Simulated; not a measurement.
# NbS2, r2SCAN: a self-consistent calculation at fixed positions

Program: an electronic-structure code (development build), plane waves with its own PAW datasets. The cell is a known structure type with other elements put in, at an estimated volume. It was generated, and needn't be a real material.

## Input

Lengths are in Å, energies in eV and positions fractional. Keys for the starting density, mixing and convergence are left out.

```yaml
crystal:
  lattice:
    - [1.641988, 2.844002, 0.0]
    - [-1.641988, 2.844002, 0.0]
    - [0.0, -1.896001, 6.030517]
  atoms:
    - { symbol: Nb, position: [0.0, 0.0, 0.0] }
    - { symbol: S, position: [0.25, 0.25, 0.75] }
    - { symbol: S, position: [0.75, 0.75, 0.25] }
kpoints:
  mp_grid: { grid: [6, 6, 3], shift: [0.5, 0.5, 0.5] }
magnetization:
  spin_polarized: false
scf:
  occupations: { method: fermi_dirac }
  lower_state_search: "off"
hamiltonian:
  pseudopotentials: { kind: paw }
  xc: r2scan
basis:
  ecutwfc: 500
```

## Result

- Free energy: -6378.6482 eV per cell, -2126.2161 eV per atom (its zero depends on the PAW datasets)
- Energy extrapolated to zero smearing: -6378.6270 eV per cell
- Valence electrons: 25
- k-points at the start of the run: 33
- Spin: not polarised

Electrons near each atom are the smooth valence density's integral over a sphere (radii in Å: Nb 1.40, S 1.32). The spheres may overlap, only waves up to 11 Å⁻¹ are summed, and the values aren't ionic charges.

| Atom | Electrons |
|---|---|
| Nb 1 | 11.61 |
| S 2 | 5.54 |
| S 3 | 5.54 |

Long-wave Fourier components of the smooth valence density, as the integral over the cell of the density times exp(-iG·r), in electrons:

| h k l | d, Å | Re | Im |
|---|---|---|---|
| 0 0 1 | 6.030 | 10.7 | 0.00 |
| 0 0 2 | 3.015 | 1.46 | 0.00 |
| 0 1 0 | 2.809 | 6.24 | 0.00 |
| 1 1 -1 | 2.809 | 6.24 | 0.00 |
| 1 0 0 | 2.809 | 6.24 | 0.00 |
| 0 1 -1 | 2.713 | 1.63 | 0.00 |
| 1 1 0 | 2.713 | 1.63 | 0.00 |
| 1 0 -1 | 2.713 | 1.63 | 0.00 |
| 0 1 1 | 2.408 | 8.30 | 0.00 |
| 1 1 -2 | 2.408 | 8.28 | 0.00 |
| 1 0 1 | 2.408 | 8.30 | 0.00 |
| 0 1 -2 | 2.236 | 4.37 | 0.00 |
| 1 1 1 | 2.236 | 4.38 | 0.00 |
| 1 0 -2 | 2.236 | 4.37 | 0.00 |

This state isn't known to be the ground state.
